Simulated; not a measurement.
# CaAl2Ge2, PBE: a self-consistent calculation at fixed positions

Program: an electronic-structure code (development build), plane waves with its own PAW datasets. The cell is strained, with displaced atoms. It was generated, and needn't be a real material.

## Input

Lengths are in Å, energies in eV and positions fractional. Keys for the starting density, mixing and convergence are left out.

```yaml
crystal:
  lattice:
    - [4.380071, 0.114048, -0.024095]
    - [-2.091267, 3.655393, 0.04685]
    - [-0.04141, 0.069065, 7.242932]
  atoms:
    - { symbol: Ca, position: [0.011553, 0.939544, 0.057064] }
    - { symbol: Al, position: [0.366478, 0.629079, 0.590956] }
    - { symbol: Al, position: [0.689286, 0.306508, 0.360022] }
    - { symbol: Ge, position: [0.28962, 0.664429, 0.274325] }
    - { symbol: Ge, position: [0.714502, 0.312956, 0.72507] }
kpoints:
  mp_grid: { grid: [5, 5, 3], shift: [0.5, 0.5, 0.0] }
magnetization:
  spin_polarized: false
scf:
  occupations: { method: fermi_dirac }
  lower_state_search: "off"
hamiltonian:
  pseudopotentials: { kind: paw }
  xc: pbe
basis:
  ecutwfc: 420
```

## Result

- Free energy: -11482.3582 eV per cell, -2296.4716 eV per atom (its zero depends on the PAW datasets)
- Energy extrapolated to zero smearing: -11482.3358 eV per cell
- Valence electrons: 44
- k-points at the start of the run: 38
- Spin: not polarised

Electrons near each atom are the smooth valence density's integral over a sphere (radii in Å: Ca 1.40, Al 1.40, Ge 1.40). The spheres may overlap, only waves up to 11 Å⁻¹ are summed, and the values aren't ionic charges.

| Atom | Electrons |
|---|---|
| Ca 1 | 8.49 |
| Al 2 | 2.10 |
| Al 3 | 2.10 |
| Ge 4 | 13.35 |
| Ge 5 | 12.92 |

Long-wave Fourier components of the smooth valence density, as its integral over the cell times exp(-iG·r), in electrons:

| h k l | d, Å | Re | Im |
|---|---|---|---|
| 0 0 1 | 7.242 | 0.82 | -3.55 |
| 1 0 0 | 3.858 | 0.39 | -0.29 |
| 0 1 0 | 3.708 | -4.70 | 1.59 |
| 1 -1 0 | 3.684 | -11.4 | -1.13 |
| 0 0 2 | 3.621 | -15.4 | -4.33 |
| 1 0 -1 | 3.406 | 26.5 | 1.53 |
| 1 0 1 | 3.405 | -12.3 | -2.40 |
| 0 1 1 | 3.327 | 25.4 | 1.48 |
| 1 -1 -1 | 3.310 | -3.52 | -0.37 |
| 0 1 -1 | 3.275 | -10.9 | 2.93 |
| 1 -1 1 | 3.258 | 19.0 | -5.41 |
| 1 0 -2 | 2.641 | 2.90 | 2.99 |
| 1 0 2 | 2.640 | 12.4 | -3.65 |
| 0 1 2 | 2.616 | 7.69 | -1.38 |

This state isn't known to be the ground state.
